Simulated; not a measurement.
# Ba2LiCuF5, r2SCAN +U: a self-consistent calculation at fixed positions

Program: an electronic-structure code (development build), plane waves with its own PAW datasets. The cell is a crystal's, with a point defect. It was generated, and needn't be a real material.

## Input

Lengths are in Å, energies in eV and positions fractional. Keys for the starting density, mixing and convergence are left out.

```yaml
crystal:
  lattice:
    - [0.042253, 3.839929, 3.811897]
    - [3.830889, -0.011779, 3.865929]
    - [3.847423, 3.910495, -0.028313]
  atoms:
    - { symbol: Ba, position: [0.242796, 0.244033, 0.257055] }
    - { symbol: Ba, position: [0.744161, 0.748967, 0.751473] }
    - { symbol: Li, position: [0.491753, 0.499712, 0.508097] }
    - { symbol: Cu, position: [0.004265, 0.001404, 0.997254], spin: 1.0 }
    - { symbol: F, position: [0.775539, 0.216315, 0.238996] }
    - { symbol: F, position: [0.227448, 0.770032, 0.228799] }
    - { symbol: F, position: [0.231934, 0.768124, 0.756321] }
    - { symbol: F, position: [0.765547, 0.243786, 0.76372] }
    - { symbol: F, position: [0.222918, 0.234004, 0.769146] }
kpoints:
  mp_grid: { grid: [4, 4, 4], shift: [0.5, 0.0, 0.0] }
magnetization:
  spin_polarized: true
scf:
  occupations: { method: cold, width: 0.033 }
hamiltonian:
  pseudopotentials: { kind: paw }
  xc: r2scan
  hubbard:
    projectors: all-electron-ortho-atomic
    sites:
      - { species: Cu, l: d, u_eff: 2.43 }
      - { species: F, l: p, u_eff: 0.0 }
    v: [{ species: [Cu, F], l: [d, p], v: 1.31, r_cut: 2.088 }]
basis:
  ecutwfc: 500
```

## Result

- Free energy: -22821.8702 eV per cell, -2535.7634 eV per atom (its zero depends on the PAW datasets)
- Energy extrapolated to zero smearing: -22821.8702 eV per cell
- Valence electrons: 77
- k-points at the start of the run: 32
- Spin: collinear
- Total spin moment of the cell: about 0.5 μB

Electrons near each atom are the smooth valence density's integral over a sphere (radii in Å: Ba 1.40, Li 1.40, Cu 1.40, F 0.96). The spheres may overlap, only waves up to 11 Å⁻¹ are summed, and the values aren't ionic charges. The spin moments are the program's own, from other spheres that don't overlap.

| Atom | Electrons | Spin moment, μB |
|---|---|---|
| Ba 1 | 7.43 | 0.03 |
| Ba 2 | 7.42 | 0.02 |
| Li 3 | 3.30 | 0.01 |
| Cu 4 | 21.29 | 0.10 |
| F 5 | 6.86 | 0.01 |
| F 6 | 6.85 | 0.01 |
| F 7 | 6.83 | 0.01 |
| F 8 | 6.83 | 0.01 |
| F 9 | 6.88 | 0.00 |

Long-wave Fourier components of the smooth valence density, as its integral over the cell times exp(-iG·r), in electrons:

| h k l | d, Å | Re | Im |
|---|---|---|---|
| 0 0 1 | 4.490 | 17.1 | 6.53 |
| 0 1 0 | 4.464 | 18.3 | -6.18 |
| 1 1 1 | 4.447 | 18.2 | -6.29 |
| 1 0 0 | 4.382 | 18.7 | -6.55 |
| 1 0 1 | 3.880 | 14.7 | -0.63 |
| 1 1 0 | 3.852 | 26.4 | -2.61 |
| 0 1 1 | 3.818 | 14.8 | -1.03 |
| 0 1 -1 | 2.764 | 16.6 | -0.01 |
| 1 1 2 | 2.743 | 6.41 | -0.70 |
| 1 2 1 | 2.721 | 16.5 | -2.61 |
| 2 1 1 | 2.705 | 16.5 | -1.75 |
| 1 0 -1 | 2.702 | 16.3 | -1.10 |
| 1 -1 0 | 2.701 | 6.47 | 0.36 |
| 1 0 2 | 2.357 | 8.43 | 4.62 |

This state isn't known to be the ground state.
